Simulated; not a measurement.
# FeAlF5CePd3B, PBE: a self-consistent calculation at fixed positions

Program: an electronic-structure code (development build), plane waves with its own PAW datasets. The cell is a stack of two films. It was generated, and needn't be a real material.

## Input

Lengths are in Å, energies in eV and positions fractional. Keys for the starting density, mixing and convergence are left out.

```yaml
crystal:
  lattice:
    - [4.660091, 0.07607, -0.047163]
    - [0.173961, 4.686787, -0.033131]
    - [-0.078047, -0.053207, 7.732429]
  atoms:
    - { symbol: Fe, position: [0.766872, 0.363602, 0.420448] }
    - { symbol: Al, position: [0.26328, 0.832728, 0.421259] }
    - { symbol: F, position: [0.498079, 0.11144, 0.417041] }
    - { symbol: F, position: [0.017245, 0.626644, 0.39795] }
    - { symbol: F, position: [0.150222, 0.993897, 0.171096] }
    - { symbol: F, position: [0.482921, 0.61629, 0.265171] }
    - { symbol: F, position: [0.78218, 0.319604, 0.07068] }
    - { symbol: Ce, position: [0.100092, 0.446765, 0.889083] }
    - { symbol: Pd, position: [0.601813, 0.433616, 0.666327] }
    - { symbol: Pd, position: [0.613276, 0.932608, 0.885543] }
    - { symbol: Pd, position: [0.085529, 0.947309, 0.653208] }
    - { symbol: B, position: [0.610287, 0.907572, 0.65053] }
kpoints:
  mp_grid: { grid: [4, 4, 3], shift: [0.0, 0.5, 0.5] }
magnetization:
  spin_polarized: false
scf:
  occupations: { method: fermi_dirac }
  lower_state_search: "off"
hamiltonian:
  pseudopotentials: { kind: paw }
  xc: pbe
basis:
  ecutwfc: 420
```

## Result

- Free energy: -36707.8275 eV per cell, -3058.9856 eV per atom (its zero depends on the PAW datasets)
- Energy extrapolated to zero smearing: -36707.6006 eV per cell
- Valence electrons: 123
- k-points at the start of the run: 24
- Spin: not polarised

Electrons near each atom are the smooth valence density's integral over a sphere (radii in Å: Fe 1.40, Al 1.40, F 0.96, Ce 1.40, Pd 1.40, B 1.15). The spheres may overlap, only waves up to 11 Å⁻¹ are summed, and the values aren't ionic charges.

| Atom | Electrons |
|---|---|
| Fe 1 | 16.87 |
| Al 2 | 5.30 |
| F 3 | 6.85 |
| F 4 | 6.93 |
| F 5 | 6.65 |
| F 6 | 6.73 |
| F 7 | 6.68 |
| Ce 8 | 9.34 |
| Pd 9 | 17.67 |
| Pd 10 | 17.47 |
| Pd 11 | 17.63 |
| B 12 | 3.11 |

Long-wave Fourier components of the smooth valence density, as its integral over the cell times exp(-iG·r), in electrons:

| h k l | d, Å | Re | Im |
|---|---|---|---|
| 0 0 1 | 7.731 | -17.0 | 16.6 |
| 0 1 0 | 4.683 | -0.24 | -6.30 |
| 1 0 0 | 4.653 | -5.74 | 19.5 |
| 0 1 -1 | 4.029 | 13.8 | -4.98 |
| 1 0 -1 | 4.022 | 1.56 | -0.27 |
| 0 1 1 | 3.982 | 6.27 | 14.3 |
| 1 0 1 | 3.953 | -4.57 | -6.91 |
| 0 0 2 | 3.865 | -2.74 | 7.17 |
| 1 1 0 | 3.392 | 19.7 | -12.8 |
| 1 -1 0 | 3.216 | -11.8 | -19.5 |
| 1 1 -1 | 3.134 | -12.4 | 4.02 |
| 1 1 1 | 3.079 | -26.6 | 1.35 |
| 1 0 -2 | 3.002 | 16.6 | 19.6 |
| 0 1 -2 | 3.001 | -0.44 | -5.22 |

This state isn't known to be the ground state.
